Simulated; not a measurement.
# O8Ta2Y2, PBE: a self-consistent calculation at fixed positions

Program: an electronic-structure code (development build), plane waves with its own PAW datasets. The cell is a slab in vacuum. It was generated, and needn't be a real material.

## Input

Lengths are in Å, energies in eV and positions fractional. Keys for the starting density, mixing and convergence are left out.

```yaml
crystal:
  lattice:
    - [5.374649, 0.0, 0.0]
    - [-0.475672, -5.347689, 0.0]
    - [0.0, 0.0, 21.66624082]
  atoms:
    - { symbol: O, position: [0.577017, 0.314988, 0.6076846] }
    - { symbol: O, position: [0.090981, 0.775373, 0.6064208] }
    - { symbol: O, position: [0.512552, 0.730342, 0.3923154] }
    - { symbol: O, position: [0.000638, 0.273487, 0.39274966] }
    - { symbol: Ta, position: [0.319481, 0.04662, 0.57576996] }
    - { symbol: Ta, position: [0.767341, 0.007331, 0.42374059] }
    - { symbol: "Y", position: [0.273781, 0.517013, 0.43989961] }
    - { symbol: "Y", position: [0.814712, 0.534264, 0.55892669] }
    - { symbol: O, position: [0.157292, 0.279021, 0.520228] }
    - { symbol: O, position: [0.449455, 0.781339, 0.51840495] }
    - { symbol: O, position: [0.938529, 0.767586, 0.47878418] }
    - { symbol: O, position: [0.641477, 0.283373, 0.48036535] }
kpoints:
  mp_grid: { grid: [4, 4, 1], shift: [0.0, 0.0, 0.0] }
magnetization:
  spin_polarized: false
scf:
  occupations: { method: fermi_dirac }
  lower_state_search: "off"
hamiltonian:
  pseudopotentials: { kind: paw }
  xc: pbe
efield:
  axis: 3
  dipole_correction: true
  amplitude: -0.023
basis:
  ecutwfc: 420
```

## Result

- Free energy: -32112.8808 eV per cell, -2676.0734 eV per atom (its zero depends on the PAW datasets)
- Energy extrapolated to zero smearing: -32112.8808 eV per cell
- Valence electrons: 96
- k-points at the start of the run: 10
- Spin: not polarised

Electrons near each atom are the smooth valence density's integral over a sphere (radii in Å: O 0.95, Ta 1.40, Y 1.40). The spheres may overlap, only waves up to 11 Å⁻¹ are summed, and the values aren't ionic charges.

| Atom | Electrons |
|---|---|
| O 1 | 5.72 |
| O 2 | 5.69 |
| O 3 | 5.72 |
| O 4 | 5.69 |
| Ta 5 | 11.32 |
| Ta 6 | 11.22 |
| Y 7 | 9.24 |
| Y 8 | 9.19 |
| O 9 | 5.68 |
| O 10 | 5.62 |
| O 11 | 5.66 |
| O 12 | 5.62 |

Long-wave Fourier components of the smooth valence density, as the integral over the cell of the density times exp(-iG·r), in electrons:

| h k l | d, Å | Re | Im |
|---|---|---|---|
| 0 0 1 | 21.666 | -85.1 | -0.21 |
| 0 0 2 | 10.833 | 57.0 | 0.32 |
| 0 0 3 | 7.222 | -22.7 | -0.29 |
| 0 0 4 | 5.417 | -5.63 | 0.16 |
| 1 0 0 | 5.354 | -1.91 | 0.32 |
| 0 1 0 | 5.348 | -0.38 | -0.15 |
| 1 0 1 | 5.197 | 6.55 | -1.67 |
| 1 0 -1 | 5.197 | -3.33 | 1.18 |
| 0 1 1 | 5.192 | 1.43 | 0.12 |
| 1 0 2 | 4.799 | -9.21 | 2.47 |
| 1 0 -2 | 4.799 | 7.50 | -2.31 |
| 0 1 2 | 4.795 | -2.84 | 0.09 |
| 0 1 -2 | 4.795 | -0.41 | 0.34 |
| 0 0 5 | 4.333 | 20.2 | 0.00 |

This state isn't known to be the ground state.
